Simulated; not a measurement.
# IrRb2Te6, PBE: a self-consistent calculation at fixed positions

Program: an electronic-structure code (development build), plane waves with its own PAW datasets. The cell is a known structure type with other elements put in, at an estimated volume. It was generated, and needn't be a real material.

## Input

Lengths are in Å, energies in eV and positions fractional. Keys for the starting density, mixing and convergence are left out.

```yaml
crystal:
  lattice:
    - [3.662201, 6.343118, 0.0]
    - [-3.662201, 6.343118, 0.0]
    - [0.0, 0.0, 5.87971]
  atoms:
    - { symbol: Ir, position: [0.0, 0.0, 0.5] }
    - { symbol: Rb, position: [0.6667, 0.6666, 0.20338] }
    - { symbol: Rb, position: [0.3333, 0.3334, 0.79662] }
    - { symbol: Te, position: [0.15652, 0.15648, 0.2798] }
    - { symbol: Te, position: [0.687, 0.15652, 0.2798] }
    - { symbol: Te, position: [0.15648, 0.687, 0.2798] }
    - { symbol: Te, position: [0.313, 0.84352, 0.7202] }
    - { symbol: Te, position: [0.84352, 0.84348, 0.7202] }
    - { symbol: Te, position: [0.84348, 0.313, 0.7202] }
kpoints:
  mp_grid: { grid: [3, 3, 3], shift: [0.0, 0.0, 0.5] }
magnetization:
  spin_polarized: false
scf:
  occupations: { method: gaussian, width: 0.0186 }
  lower_state_search: "off"
hamiltonian:
  pseudopotentials: { kind: paw }
  xc: pbe
basis:
  ecutwfc: 420
```

## Result

- Free energy: -60347.1383 eV per cell, -6705.2376 eV per atom (its zero depends on the PAW datasets)
- Energy extrapolated to zero smearing: -60347.1378 eV per cell
- Valence electrons: 131
- k-points at the start of the run: 10
- Spin: not polarised

Electrons near each atom are the smooth valence density's integral over a sphere (radii in Å: Ir 1.40, Rb 1.40, Te 1.40). The spheres may overlap, only waves up to 11 Å⁻¹ are summed, and the values aren't ionic charges.

| Atom | Electrons |
|---|---|
| Ir 1 | 17.26 |
| Rb 2 | 7.49 |
| Rb 3 | 7.49 |
| Te 4 | 14.23 |
| Te 5 | 14.23 |
| Te 6 | 14.23 |
| Te 7 | 14.23 |
| Te 8 | 14.23 |
| Te 9 | 14.23 |

Long-wave Fourier components of the smooth valence density, as its integral over the cell times exp(-iG·r), in electrons:

| h k l | d, Å | Re | Im |
|---|---|---|---|
| 0 1 0 | 6.343 | 27.7 | 0.00 |
| 1 0 0 | 6.343 | 27.7 | 0.00 |
| 1 1 0 | 6.343 | 27.7 | 0.00 |
| 0 0 1 | 5.880 | -25.8 | 0.00 |
| 0 1 1 | 4.312 | -25.6 | 0.00 |
| 0 1 -1 | 4.312 | -10.0 | 0.00 |
| 1 0 1 | 4.312 | -25.5 | 0.00 |
| 1 0 -1 | 4.312 | -10.0 | 0.00 |
| 1 1 1 | 4.312 | -10.0 | 0.00 |
| 1 1 -1 | 4.312 | -25.5 | 0.00 |
| 1 2 0 | 3.662 | 0.94 | -0.01 |
| 1 -1 0 | 3.662 | 0.94 | -0.01 |
| 2 1 0 | 3.662 | 0.94 | 0.01 |
| 0 2 0 | 3.172 | -22.6 | 0.00 |

This state isn't known to be the ground state.
